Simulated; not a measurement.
# N2F6H6Ga2, a composed functional: a self-consistent calculation at fixed positions

Program: an electronic-structure code (development build), plane waves with its own PAW datasets. The cell is strained, with displaced atoms. It was generated, and needn't be a real material.

## Input

Lengths are in Å, energies in eV and positions fractional. Keys for the starting density, mixing and convergence are left out.

```yaml
crystal:
  lattice:
    - [-5.52945, -0.012322, -0.049348]
    - [-0.012322, -5.618822, -0.024543]
    - [0.05086, 2.831642, 5.074076]
  atoms:
    - { symbol: "N", position: [0.761727, 0.339427, 0.178819] }
    - { symbol: "N", position: [0.2043, 0.845361, 0.189562] }
    - { symbol: F, position: [0.723152, 0.958984, 0.421719] }
    - { symbol: F, position: [0.299484, 0.454912, 0.390135] }
    - { symbol: F, position: [0.496264, 0.398591, 0.786396] }
    - { symbol: F, position: [0.500489, 0.917613, 0.828339] }
    - { symbol: H, position: [0.722027, 0.541844, 0.27717] }
    - { symbol: H, position: [0.271989, 0.714885, 0.261677] }
    - { symbol: H, position: [0.28087, 0.047422, 0.278913] }
    - { symbol: H, position: [0.712781, 0.217706, 0.271042] }
    - { symbol: Ga, position: [0.742415, 0.149489, 0.795267] }
    - { symbol: Ga, position: [0.255408, 0.646985, 0.798789] }
    - { symbol: H, position: [0.929678, 0.382144, 0.247991] }
    - { symbol: H, position: [0.059308, 0.870904, 0.227298] }
    - { symbol: F, position: [0.002572, 0.384208, 0.783986] }
    - { symbol: F, position: [0.994364, 0.88723, 0.771522] }
kpoints:
  mp_grid: { grid: [3, 4, 4], shift: [0.0, 0.0, 0.0] }
magnetization:
  spin_polarized: false
scf:
  occupations: { method: methfessel_paxton, width: 0.0223 }
  lower_state_search: "off"
hamiltonian:
  pseudopotentials: { kind: paw }
  xc: { exchange: { pbe: 0.27, b88: 0.73 }, correlation: pbe }
basis:
  ecutwfc: 420
```

## Result

- Free energy: -13307.3891 eV per cell, -831.7118 eV per atom (its zero depends on the PAW datasets)
- Energy extrapolated to zero smearing: -13307.3891 eV per cell
- Valence electrons: 84
- k-points at the start of the run: 26
- Spin: not polarised

Electrons near each atom are the smooth valence density's integral over a sphere (radii in Å: N 1.02, F 0.96, H 0.66, Ga 1.40). The spheres may overlap, only waves up to 11 Å⁻¹ are summed, and the values aren't ionic charges.

| Atom | Electrons |
|---|---|
| N 1 | 5.51 |
| N 2 | 5.62 |
| F 3 | 6.70 |
| F 4 | 6.66 |
| F 5 | 6.76 |
| F 6 | 6.74 |
| H 7 | 0.95 |
| H 8 | 0.85 |
| H 9 | 0.84 |
| H 10 | 0.81 |
| Ga 11 | 12.80 |
| Ga 12 | 12.45 |
| H 13 | 1.02 |
| H 14 | 1.41 |
| F 15 | 6.74 |
| F 16 | 6.73 |

Long-wave Fourier components of the smooth valence density, as its integral over the cell times exp(-iG·r), in electrons:

| h k l | d, Å | Re | Im |
|---|---|---|---|
| 1 0 0 | 5.529 | -1.56 | 0.38 |
| 0 0 1 | 5.061 | 5.67 | 25.9 |
| 0 1 -1 | 4.931 | -0.58 | -0.61 |
| 0 1 0 | 4.894 | 0.51 | -1.07 |
| 1 0 -1 | 3.767 | 1.59 | -0.38 |
| 1 1 -1 | 3.703 | 18.1 | -16.5 |
| 1 0 1 | 3.701 | -0.18 | -1.22 |
| 1 -1 0 | 3.674 | -19.1 | 16.0 |
| 1 -1 1 | 3.657 | -22.1 | -16.7 |
| 1 1 0 | 3.656 | 20.8 | 19.3 |
| 0 1 -2 | 2.904 | 2.98 | 1.34 |
| 0 1 1 | 2.881 | 0.79 | 0.90 |
| 0 2 -1 | 2.809 | -13.7 | 0.49 |
| 2 0 0 | 2.764 | -12.5 | 0.14 |

This state isn't known to be the ground state.
